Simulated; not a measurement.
# Ga, PBE: a self-consistent calculation at fixed positions

Program: an electronic-structure code (development build), plane waves with its own PAW datasets. The system is an isolated atom, molecule or cluster in a periodic box.

## Input

Lengths are in Å, energies in eV and positions fractional. Keys for the starting density, mixing and convergence are left out.

```yaml
crystal:
  lattice:
    - [9.132617, 0.0, 0.0]
    - [0.0, 7.65687, 0.0]
    - [0.0, 0.0, 5.544928]
  atoms:
    - { symbol: Ga, position: [0.842159, 0.111546, 0.986725] }
kpoints:
  mp_grid: { grid: [1, 1, 1], shift: [0.0, 0.0, 0.0] }
magnetization:
  spin_polarized: false
scf:
  occupations: { method: fermi_dirac }
  lower_state_search: "off"
hamiltonian:
  pseudopotentials: { kind: paw }
  xc: pbe
basis:
  ecutwfc: 420
```

## Result

- Free energy: -3780.4596 eV per cell, -3780.4596 eV per atom (its zero depends on the PAW datasets)
- Energy extrapolated to zero smearing: -3780.3477 eV per cell
- Valence electrons: 13
- k-points at the start of the run: 1
- Spin: not polarised

Electrons near each atom are the smooth valence density's integral over a sphere (radii in Å: Ga 1.40). The spheres may overlap, only waves up to 11 Å⁻¹ are summed, and the values aren't ionic charges.

| Atom | Electrons |
|---|---|
| Ga 1 | 11.47 |

Long-wave Fourier components of the smooth valence density, as its integral over the cell times exp(-iG·r), in electrons:

| h k l | d, Å | Re | Im |
|---|---|---|---|
| 1 0 0 | 9.133 | 6.68 | 10.2 |
| 0 1 0 | 7.657 | 9.18 | -7.74 |
| 1 1 0 | 5.867 | 10.9 | 3.27 |
| 1 -1 0 | 5.867 | -1.39 | 11.3 |
| 0 0 1 | 5.545 | 11.4 | 0.95 |
| 1 0 1 | 4.740 | 5.19 | 9.60 |
| 1 0 -1 | 4.740 | 6.71 | 8.61 |
| 2 0 0 | 4.566 | -4.24 | 9.68 |
| 0 1 1 | 4.491 | 8.77 | -6.23 |
| 0 1 -1 | 4.491 | 7.61 | -7.60 |
| 1 1 1 | 4.030 | 9.62 | 3.78 |
| 1 1 -1 | 4.030 | 10.1 | 2.13 |
| 1 -1 1 | 4.030 | -2.11 | 10.1 |
| 1 -1 -1 | 4.030 | -0.40 | 10.3 |

This state isn't known to be the ground state.
